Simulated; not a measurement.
# CH2, r2SCAN: a self-consistent calculation at fixed positions

Program: an electronic-structure code (development build), plane waves with its own PAW datasets. The system is an isolated atom, molecule or cluster in a periodic box.

## Input

Lengths are in Å, energies in eV and positions fractional. Keys for the starting density, mixing and convergence are left out.

```yaml
crystal:
  lattice:
    - [11.313837, 0.0, 0.0]
    - [0.0, 11.247625, 0.0]
    - [0.0, 0.0, 10.00896]
  atoms:
    - { symbol: C, position: [0.505198137, 0.502235999, 0.497428079] }
    - { symbol: H, position: [0.435376856, 0.562060181, 0.492137311] }
    - { symbol: H, position: [0.564623144, 0.437939819, 0.507862689] }
kpoints:
  mp_grid: { grid: [1, 1, 1], shift: [0.0, 0.0, 0.0] }
magnetization:
  spin_polarized: false
scf:
  occupations: { method: fermi_dirac }
  lower_state_search: "off"
hamiltonian:
  pseudopotentials: { kind: paw }
  xc: r2scan
basis:
  ecutwfc: 500
```

## Result

- Free energy: -277.5918 eV per cell, -92.5306 eV per atom (its zero depends on the PAW datasets)
- Energy extrapolated to zero smearing: -277.4535 eV per cell
- Valence electrons: 6
- k-points at the start of the run: 1
- Spin: not polarised

Electrons near each atom are the smooth valence density's integral over a sphere (radii in Å: C 1.06, H 0.66). The spheres may overlap, only waves up to 11 Å⁻¹ are summed, and the values aren't ionic charges.

| Atom | Electrons |
|---|---|
| C 1 | 3.90 |
| H 2 | 0.89 |
| H 3 | 0.96 |

Long-wave Fourier components of the smooth valence density, as its integral over the cell times exp(-iG·r), in electrons:

| h k l | d, Å | Re | Im |
|---|---|---|---|
| 1 0 0 | 11.314 | -5.62 | 0.14 |
| 0 1 0 | 11.248 | -5.63 | 0.06 |
| 0 0 1 | 10.009 | -5.67 | -0.07 |
| 1 1 0 | 7.977 | 5.47 | -0.19 |
| 1 -1 0 | 7.977 | 5.09 | -0.07 |
| 1 0 1 | 7.497 | 5.30 | -0.07 |
| 1 0 -1 | 7.497 | 5.33 | -0.20 |
| 0 1 1 | 7.477 | 5.35 | 0.01 |
| 0 1 -1 | 7.477 | 5.29 | -0.12 |
| 1 1 1 | 6.238 | -5.20 | 0.12 |
| 1 1 -1 | 6.238 | -5.17 | 0.24 |
| 1 -1 1 | 6.238 | -4.77 | 0.01 |
| 1 -1 -1 | 6.238 | -4.86 | 0.13 |
| 2 0 0 | 5.657 | 4.64 | -0.24 |

This state isn't known to be the ground state.
